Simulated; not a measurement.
# GaHGeCa, PBE0: a self-consistent calculation at fixed positions

Program: an electronic-structure code (development build), plane waves with its own PAW datasets. The cell is strained, with displaced atoms. It was generated, and needn't be a real material.

## Input

Lengths are in Å, energies in eV and positions fractional. Keys for the starting density, mixing and convergence are left out.

```yaml
crystal:
  lattice:
    - [2.141499, 3.599518, 0.021061]
    - [-2.038772, 3.540209, 0.006553]
    - [0.016776, 0.018434, 4.788697]
  atoms:
    - { symbol: Ga, position: [0.71201, 0.62346, 0.57685] }
    - { symbol: H, position: [0.642075, 0.672485, 0.927423] }
    - { symbol: Ge, position: [0.356617, 0.298716, 0.439865] }
    - { symbol: Ca, position: [0.017916, 0.015355, 0.999922] }
kpoints:
  mp_grid: { grid: [3, 3, 2], shift: [0, 0, 0] }
magnetization:
  spin_polarized: false
scf:
  occupations: { method: gaussian, width: 0.0214 }
hamiltonian:
  pseudopotentials: { kind: paw }
  xc: pbe0
basis:
  ecutwfc: 420
```

## Result

The hybrid ran on the mesh above. Its free energy and density were then corrected to a 5×5×4 mesh, by adding the change that a PBE run showed between the two meshes.

- Free energy: -9914.9019 eV per cell, -2478.7255 eV per atom (its zero depends on the PAW datasets)
- Valence electrons: 38
- k-points at the start of the run: 10
- Spin: not polarised

Electrons near each atom are the smooth valence density's integral over a sphere (radii in Å: Ga 1.40, H 0.66, Ge 1.40, Ca 1.40). The spheres may overlap, only waves up to 11 Å⁻¹ are summed, and the values aren't ionic charges.

| Atom | Electrons |
|---|---|
| Ga 1 | 12.29 |
| H 2 | 0.68 |
| Ge 3 | 13.09 |
| Ca 4 | 8.37 |

Long-wave Fourier components of the smooth valence density, as its integral over the cell times exp(-iG·r), in electrons:

| h k l | d, Å | Re | Im |
|---|---|---|---|
| 0 0 1 | 4.788 | -12.5 | 1.10 |
| 1 0 0 | 3.652 | -3.24 | 1.13 |
| 1 1 0 | 3.569 | -5.20 | -1.71 |
| 0 1 0 | 3.562 | -4.39 | -3.19 |
| 1 0 1 | 2.918 | 5.30 | 0.15 |
| 1 0 -1 | 2.890 | 19.3 | -1.91 |
| 1 1 1 | 2.872 | 20.7 | -2.45 |
| 0 1 -1 | 2.861 | 19.7 | 4.90 |
| 0 1 1 | 2.855 | 6.75 | 0.85 |
| 1 1 -1 | 2.851 | 7.15 | -1.94 |
| 0 0 2 | 2.394 | 15.5 | -0.36 |
| 2 1 0 | 2.093 | 18.4 | -3.74 |
| 1 -1 0 | 2.090 | 17.4 | -6.42 |
| 1 2 0 | 2.043 | 17.9 | 2.83 |

This state isn't known to be the ground state.
